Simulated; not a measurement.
# F2LuPt2, a composed functional: a self-consistent calculation at fixed positions

Program: an electronic-structure code (development build), plane waves with its own PAW datasets. The cell is a known structure type with other elements put in, at an estimated volume, with no exact symmetry. It was generated, and needn't be a real material.

## Input

Lengths are in Å, energies in eV and positions fractional. Keys for the starting density, mixing and convergence are left out.

```yaml
crystal:
  lattice:
    - [-0.01013996, 3.96894572, 0.01625421]
    - [3.93411613, -0.01013996, 0.01818033]
    - [1.93992694, 1.95967945, -4.89165257]
  atoms:
    - { symbol: F, position: [0.368751, 0.380521, 0.264192] }
    - { symbol: F, position: [0.649627, 0.645145, 0.71978] }
    - { symbol: Lu, position: [0.980098, 0.005033, 0.99929] }
    - { symbol: Pt, position: [0.784133, 0.26363, 0.489865] }
    - { symbol: Pt, position: [0.208338, 0.754203, 0.499291] }
kpoints:
  mp_grid: { grid: [5, 5, 4], shift: [0.0, 0.0, 0.0] }
magnetization:
  spin_polarized: false
scf:
  occupations: { method: fermi_dirac, width: 0.0197 }
  lower_state_search: "off"
hamiltonian:
  pseudopotentials: { kind: paw }
  xc: { exchange: pbe, correlation: lyp }
basis:
  ecutwfc: 420
```

## Result

- Free energy: -41353.8812 eV per cell, -8270.7762 eV per atom (its zero depends on the PAW datasets)
- Energy extrapolated to zero smearing: -41353.8800 eV per cell
- Valence electrons: 75
- k-points at the start of the run: 51
- Spin: not polarised

Electrons near each atom are the smooth valence density's integral over a sphere (radii in Å: F 0.96, Lu 1.40, Pt 1.40). The spheres may overlap, only waves up to 11 Å⁻¹ are summed, and the values aren't ionic charges.

| Atom | Electrons |
|---|---|
| F 1 | 6.73 |
| F 2 | 6.75 |
| Lu 3 | 22.66 |
| Pt 4 | 17.08 |
| Pt 5 | 17.10 |

Long-wave Fourier components of the smooth valence density, as its integral over the cell times exp(-iG·r), in electrons:

| h k l | d, Å | Re | Im |
|---|---|---|---|
| 0 0 1 | 4.909 | -10.2 | -1.01 |
| 1 0 0 | 3.690 | 17.4 | 2.95 |
| 1 0 1 | 3.669 | 5.58 | 2.21 |
| 0 1 0 | 3.663 | 10.3 | 0.08 |
| 0 1 1 | 3.640 | 11.4 | -0.28 |
| 1 -1 0 | 2.801 | 6.93 | 1.25 |
| 1 1 1 | 2.787 | 7.13 | 0.69 |
| 1 0 -1 | 2.535 | 18.5 | 1.02 |
| 0 1 -1 | 2.527 | 24.2 | -1.67 |
| 1 0 2 | 2.515 | 26.1 | 2.68 |
| 0 1 2 | 2.505 | 23.8 | -0.17 |
| 0 0 2 | 2.454 | 22.8 | 0.37 |
| 1 1 0 | 2.436 | 30.4 | 1.02 |
| 1 -1 1 | 2.434 | 30.9 | 4.28 |

This state isn't known to be the ground state.
